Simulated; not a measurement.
# RbHgN3O6, a composed functional: a self-consistent calculation at fixed positions

Program: an electronic-structure code (development build), plane waves with its own PAW datasets. The cell matches entry 1010349 of the Crystallography Open Database, at 0.971 times its volume per atom.

## Input

Lengths are in Å, energies in eV and positions fractional. Keys for the starting density, mixing and convergence are left out.

```yaml
crystal:
  lattice:
    - [5.395922, 0.0, 0.0]
    - [0.0, 5.395922, 0.0]
    - [0.0, 0.0, 5.395922]
  atoms:
    - { symbol: Rb, position: [0.0, 0.0, 0.0] }
    - { symbol: Hg, position: [0.5, 0.5, 0.5] }
    - { symbol: "N", position: [0.0, 0.5, 0.5] }
    - { symbol: "N", position: [0.5, 0.0, 0.5] }
    - { symbol: "N", position: [0.5, 0.5, 0.0] }
    - { symbol: O, position: [0.0, 0.24, 0.5] }
    - { symbol: O, position: [0.0, 0.76, 0.5] }
    - { symbol: O, position: [0.5, 0.0, 0.24] }
    - { symbol: O, position: [0.5, 0.0, 0.76] }
    - { symbol: O, position: [0.24, 0.5, 0.0] }
    - { symbol: O, position: [0.76, 0.5, 0.0] }
kpoints:
  mp_grid: { grid: [4, 4, 4], shift: [0.0, 0.0, 0.0] }
magnetization:
  spin_polarized: false
scf:
  occupations: { method: gaussian, width: 0.0327 }
  lower_state_search: "off"
hamiltonian:
  pseudopotentials: { kind: paw }
  xc: { exchange: b88, correlation: vwn5 }
basis:
  ecutwfc: 420
```

## Result

- Free energy: -21883.7717 eV per cell, -1989.4338 eV per atom (its zero depends on the PAW datasets)
- Energy extrapolated to zero smearing: -21883.7650 eV per cell
- Valence electrons: 80
- k-points at the start of the run: 11
- Spin: not polarised

Electrons near each atom are the smooth valence density's integral over a sphere (radii in Å: Rb 1.40, Hg 1.40, N 1.02, O 0.95). The spheres may overlap, only waves up to 11 Å⁻¹ are summed, and the values aren't ionic charges.

| Atom | Electrons |
|---|---|
| Rb 1 | 7.48 |
| Hg 2 | 18.50 |
| N 3 | 5.06 |
| N 4 | 5.06 |
| N 5 | 5.06 |
| O 6 | 5.57 |
| O 7 | 5.57 |
| O 8 | 5.57 |
| O 9 | 5.57 |
| O 10 | 5.57 |
| O 11 | 5.57 |

Long-wave Fourier components of the smooth valence density, as its integral over the cell times exp(-iG·r), in electrons:

| h k l | d, Å | Re | Im |
|---|---|---|---|
| 0 0 1 | 5.396 | -13.8 | 0.00 |
| 0 1 0 | 5.396 | -13.8 | 0.00 |
| 1 0 0 | 5.396 | -13.8 | 0.00 |
| 0 1 1 | 3.816 | 6.70 | 0.00 |
| 0 1 -1 | 3.816 | 6.70 | 0.00 |
| 1 0 1 | 3.816 | 6.70 | 0.00 |
| 1 0 -1 | 3.816 | 6.70 | 0.00 |
| 1 1 0 | 3.816 | 6.70 | 0.00 |
| 1 -1 0 | 3.816 | 6.70 | 0.00 |
| 1 1 1 | 3.115 | -0.67 | 0.00 |
| 1 1 -1 | 3.115 | -0.67 | 0.00 |
| 1 -1 1 | 3.115 | -0.67 | 0.00 |
| 1 -1 -1 | 3.115 | -0.67 | 0.00 |
| 0 0 2 | 2.698 | 31.3 | 0.00 |

This state isn't known to be the ground state.
